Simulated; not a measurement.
# ScSi2, a composed functional: a self-consistent calculation at fixed positions

Program: an electronic-structure code (development build), plane waves with its own PAW datasets. The cell is strained, with displaced atoms. It was generated, and needn't be a real material.

## Input

Lengths are in Å, energies in eV and positions fractional. Keys for the starting density, mixing and convergence are left out.

```yaml
crystal:
  lattice:
    - [3.664709, 0.072186, -0.062262]
    - [-1.769839, 3.246057, 0.038676]
    - [-0.065951, 0.009229, 3.895755]
  atoms:
    - { symbol: Sc, position: [0.969398, 0.97913, 0.006365] }
    - { symbol: Si, position: [0.312125, 0.635873, 0.51576] }
    - { symbol: Si, position: [0.684874, 0.299843, 0.521871] }
kpoints:
  mp_grid: { grid: [6, 6, 5], shift: [0.0, 0.0, 0.0] }
magnetization:
  spin_polarized: false
scf:
  occupations: { method: cold, width: 0.0318 }
  lower_state_search: "off"
hamiltonian:
  pseudopotentials: { kind: paw }
  xc: { exchange: { pbe: 0.29, rpbe: 0.71 }, correlation: pbe }
basis:
  ecutwfc: 420
```

## Result

- Free energy: -3415.1480 eV per cell, -1138.3827 eV per atom (its zero depends on the PAW datasets)
- Energy extrapolated to zero smearing: -3415.1479 eV per cell
- Valence electrons: 19
- k-points at the start of the run: 92
- Spin: not polarised

Electrons near each atom are the smooth valence density's integral over a sphere (radii in Å: Sc 1.40, Si 1.40). The spheres may overlap, only waves up to 11 Å⁻¹ are summed, and the values aren't ionic charges.

| Atom | Electrons |
|---|---|
| Sc 1 | 9.67 |
| Si 2 | 4.12 |
| Si 3 | 4.15 |

Long-wave Fourier components of the smooth valence density, as its integral over the cell times exp(-iG·r), in electrons:

| h k l | d, Å | Re | Im |
|---|---|---|---|
| 0 0 1 | 3.894 | 3.84 | 0.16 |
| 0 1 0 | 3.280 | 5.41 | 0.60 |
| 1 0 0 | 3.251 | 5.60 | 1.31 |
| 1 -1 0 | 3.145 | 5.03 | 0.73 |
| 1 0 -1 | 2.530 | 5.71 | 1.30 |
| 0 1 1 | 2.516 | 5.94 | 0.54 |
| 0 1 -1 | 2.502 | 5.76 | 1.07 |
| 1 -1 -1 | 2.486 | 5.93 | 0.48 |
| 1 0 1 | 2.463 | 5.49 | 0.76 |
| 1 -1 1 | 2.409 | 5.62 | -0.07 |
| 0 0 2 | 1.947 | 3.93 | -0.34 |
| 1 1 0 | 1.910 | 3.52 | 1.19 |
| 1 -2 0 | 1.846 | 3.43 | -0.18 |
| 2 -1 0 | 1.831 | 3.21 | 0.93 |

This state isn't known to be the ground state.
